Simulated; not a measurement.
# Pb2H2Cl2, PBE: a self-consistent calculation at fixed positions

Program: an electronic-structure code (development build), plane waves with its own PAW datasets. The cell is a known structure type with other elements put in, then strained and with its atoms displaced. It was generated, and needn't be a real material.

## Input

Lengths are in Å, energies in eV and positions fractional. Keys for the starting density, mixing and convergence are left out.

```yaml
crystal:
  lattice:
    - [4.309135, 0.006872, -0.001433]
    - [0.006872, 4.292058, -0.005234]
    - [-0.002342, -0.008551, 7.015903]
  atoms:
    - { symbol: Pb, position: [0.033639, 0.520466, 0.196203] }
    - { symbol: Pb, position: [0.468144, 0.068695, 0.770212] }
    - { symbol: H, position: [0.01749, 0.005288, 0.017196] }
    - { symbol: H, position: [0.505522, 0.541328, 0.020209] }
    - { symbol: Cl, position: [0.929352, 0.479601, 0.650828] }
    - { symbol: Cl, position: [0.480393, 0.02256, 0.342257] }
kpoints:
  mp_grid: { grid: [4, 4, 3], shift: [0.5, 0.5, 0.0] }
magnetization:
  spin_polarized: false
scf:
  occupations: { method: fermi_dirac }
  lower_state_search: "off"
hamiltonian:
  pseudopotentials: { kind: paw }
  xc: pbe
basis:
  ecutwfc: 420
```

## Result

- Free energy: -26005.4644 eV per cell, -4334.2441 eV per atom (its zero depends on the PAW datasets)
- Energy extrapolated to zero smearing: -26005.4644 eV per cell
- Valence electrons: 44
- k-points at the start of the run: 24
- Spin: not polarised

Electrons near each atom are the smooth valence density's integral over a sphere (radii in Å: Pb 1.40, H 0.66, Cl 1.28). The spheres may overlap, only waves up to 11 Å⁻¹ are summed, and the values aren't ionic charges.

| Atom | Electrons |
|---|---|
| Pb 1 | 11.75 |
| Pb 2 | 11.73 |
| H 3 | 0.58 |
| H 4 | 0.58 |
| Cl 5 | 6.18 |
| Cl 6 | 6.18 |

Long-wave Fourier components of the smooth valence density, as its integral over the cell times exp(-iG·r), in electrons:

| h k l | d, Å | Re | Im |
|---|---|---|---|
| 0 0 1 | 7.016 | 0.46 | 0.13 |
| 1 0 0 | 4.309 | -0.46 | -2.53 |
| 0 1 0 | 4.292 | -0.78 | -4.01 |
| 1 0 -1 | 3.673 | 3.89 | 8.00 |
| 1 0 1 | 3.671 | -0.18 | -11.5 |
| 0 1 -1 | 3.665 | -6.39 | -8.17 |
| 0 1 1 | 3.657 | 2.97 | 9.72 |
| 0 0 2 | 3.508 | -16.3 | -3.66 |
| 1 1 0 | 3.046 | -19.6 | 1.99 |
| 1 -1 0 | 3.036 | -19.0 | -5.77 |
| 1 1 -1 | 2.796 | -0.37 | 1.86 |
| 1 1 1 | 2.792 | 3.66 | 1.46 |
| 1 -1 1 | 2.788 | 6.49 | 1.68 |
| 1 -1 -1 | 2.785 | -2.85 | -0.11 |

This state isn't known to be the ground state.
